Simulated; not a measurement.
# Na4Zn2Ge2F8, a composed functional: a self-consistent calculation at fixed positions

Program: an electronic-structure code (development build), plane waves with its own PAW datasets. The cell is a slab in vacuum. It was generated, and needn't be a real material.

## Input

Lengths are in Å, energies in eV and positions fractional. Keys for the starting density, mixing and convergence are left out.

```yaml
crystal:
  lattice:
    - [7.274501, 0.0, 0.0]
    - [-0.168067, -5.593443, 0.0]
    - [0.0, 0.0, 20.96087123]
  atoms:
    - { symbol: Na, position: [0.717787, 0.023755, 0.55359099] }
    - { symbol: Na, position: [0.225286, 0.507312, 0.44471605] }
    - { symbol: Na, position: [0.504572, 0.999494, 0.41505549] }
    - { symbol: Na, position: [0.984265, 0.53201, 0.58715812] }
    - { symbol: Zn, position: [0.990311, 0.011194, 0.41585327] }
    - { symbol: Zn, position: [0.463233, 0.517427, 0.5862895] }
    - { symbol: Ge, position: [0.219527, 0.024164, 0.55231418] }
    - { symbol: Ge, position: [0.727905, 0.517704, 0.44519862] }
    - { symbol: F, position: [0.685063, 0.452271, 0.52807252] }
    - { symbol: F, position: [0.201335, 0.947718, 0.47524877] }
    - { symbol: F, position: [0.546599, 0.440068, 0.4055175] }
    - { symbol: F, position: [0.017338, 0.945325, 0.59448251] }
    - { symbol: F, position: [0.933774, 0.353891, 0.42828046] }
    - { symbol: F, position: [0.40274, 0.861766, 0.57656823] }
    - { symbol: F, position: [0.256047, 0.322919, 0.55064777] }
    - { symbol: F, position: [0.774339, 0.825961, 0.45686078] }
kpoints:
  mp_grid: { grid: [3, 3, 1], shift: [0.0, 0.5, 0.0] }
magnetization:
  spin_polarized: false
scf:
  occupations: { method: fermi_dirac }
  lower_state_search: "off"
hamiltonian:
  pseudopotentials: { kind: paw }
  xc: { exchange: { pbe: 0.78, b88: 0.22 }, correlation: pbe }
efield:
  axis: 3
  dipole_correction: true
  amplitude: -0.261
basis:
  ecutwfc: 420
```

## Result

- Free energy: -27648.3262 eV per cell, -1728.0204 eV per atom (its zero depends on the PAW datasets)
- Energy extrapolated to zero smearing: -27648.2870 eV per cell
- Valence electrons: 144
- k-points at the start of the run: 5
- Spin: not polarised

Electrons near each atom are the smooth valence density's integral over a sphere (radii in Å: Na 1.40, Zn 1.40, Ge 1.40, F 0.96). The spheres may overlap, only waves up to 11 Å⁻¹ are summed, and the values aren't ionic charges.

| Atom | Electrons |
|---|---|
| Na 1 | 8.27 |
| Na 2 | 8.27 |
| Na 3 | 8.24 |
| Na 4 | 8.23 |
| Zn 5 | 11.39 |
| Zn 6 | 11.41 |
| Ge 7 | 15.70 |
| Ge 8 | 15.31 |
| F 9 | 6.78 |
| F 10 | 6.86 |
| F 11 | 6.87 |
| F 12 | 6.76 |
| F 13 | 6.78 |
| F 14 | 6.82 |
| F 15 | 6.86 |
| F 16 | 6.81 |

Long-wave Fourier components of the smooth valence density, as its integral over the cell times exp(-iG·r), in electrons:

| h k l | d, Å | Re | Im |
|---|---|---|---|
| 0 0 1 | 20.961 | -130 | 0.69 |
| 0 0 2 | 10.480 | 91.0 | -0.94 |
| 1 0 0 | 7.271 | 1.58 | -0.97 |
| 0 0 3 | 6.987 | -39.8 | 0.58 |
| 1 0 1 | 6.870 | 8.83 | -0.78 |
| 1 0 -1 | 6.870 | -11.8 | 2.46 |
| 1 0 2 | 5.974 | -16.9 | 3.03 |
| 1 0 -2 | 5.974 | 19.5 | -3.97 |
| 0 1 0 | 5.593 | 0.43 | 0.47 |
| 0 1 1 | 5.404 | -3.84 | 0.76 |
| 0 1 -1 | 5.404 | 2.67 | -1.36 |
| 0 0 4 | 5.240 | -9.80 | 0.18 |
| 1 0 3 | 5.038 | 20.9 | -5.83 |
| 1 0 -3 | 5.038 | -22.7 | 5.76 |

This state isn't known to be the ground state.
